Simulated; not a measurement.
# Hf2NiO4, r2SCAN: a self-consistent calculation at fixed positions

Program: an electronic-structure code (development build), plane waves with its own PAW datasets. The cell is a known structure type with other elements put in, at an estimated volume. It was generated, and needn't be a real material.

## Input

Lengths are in Å, energies in eV and positions fractional. Keys for the starting density, mixing and convergence are left out.

```yaml
crystal:
  lattice:
    - [0.0, 3.53289065, 0.0]
    - [3.53289065, 0.0, 0.0]
    - [1.76644532, 1.76644532, -5.79957707]
  atoms:
    - { symbol: Hf, position: [0.3618, 0.3618, 0.2764] }
    - { symbol: Hf, position: [0.6382, 0.6382, 0.7236] }
    - { symbol: Ni, position: [0.0, 0.0, 0.0] }
    - { symbol: O, position: [0.5, 0.0, 0.0] }
    - { symbol: O, position: [0.0, 0.5, 0.0] }
    - { symbol: O, position: [0.175, 0.175, 0.65] }
    - { symbol: O, position: [0.825, 0.825, 0.35] }
kpoints:
  mp_grid: { grid: [5, 5, 3], shift: [0.5, 0.5, 0.5] }
magnetization:
  spin_polarized: false
scf:
  occupations: { method: fermi_dirac }
  lower_state_search: "off"
hamiltonian:
  pseudopotentials: { kind: paw }
  xc: r2scan
basis:
  ecutwfc: 500
```

## Result

- Free energy: -39588.0391 eV per cell, -5655.4342 eV per atom (its zero depends on the PAW datasets)
- Energy extrapolated to zero smearing: -39587.9864 eV per cell
- Valence electrons: 94
- k-points at the start of the run: 24
- Spin: not polarised

Electrons near each atom are the smooth valence density's integral over a sphere (radii in Å: Hf 1.40, Ni 1.38, O 0.95). The spheres may overlap, only waves up to 11 Å⁻¹ are summed, and the values aren't ionic charges.

| Atom | Electrons |
|---|---|
| Hf 1 | 23.84 |
| Hf 2 | 23.84 |
| Ni 3 | 20.12 |
| O 4 | 5.94 |
| O 5 | 5.94 |
| O 6 | 5.71 |
| O 7 | 5.71 |

Long-wave Fourier components of the smooth valence density, as its integral over the cell times exp(-iG·r), in electrons:

| h k l | d, Å | Re | Im |
|---|---|---|---|
| 0 0 1 | 5.800 | 13.5 | 0.00 |
| 0 1 0 | 3.380 | -5.34 | 0.00 |
| 0 1 1 | 3.380 | -5.34 | 0.00 |
| 1 0 0 | 3.380 | -5.34 | 0.00 |
| 1 0 1 | 3.380 | -5.34 | 0.00 |
| 0 0 2 | 2.900 | -12.6 | 0.00 |
| 0 1 -1 | 2.608 | 31.6 | 0.00 |
| 1 0 -1 | 2.608 | 31.6 | 0.00 |
| 0 1 2 | 2.608 | 31.6 | 0.00 |
| 1 0 2 | 2.608 | 31.6 | 0.00 |
| 1 -1 0 | 2.498 | 42.7 | 0.00 |
| 1 1 1 | 2.498 | 42.7 | 0.00 |
| 1 1 0 | 2.294 | -4.33 | 0.00 |
| 1 -1 1 | 2.294 | -4.33 | 0.00 |

This state isn't known to be the ground state.
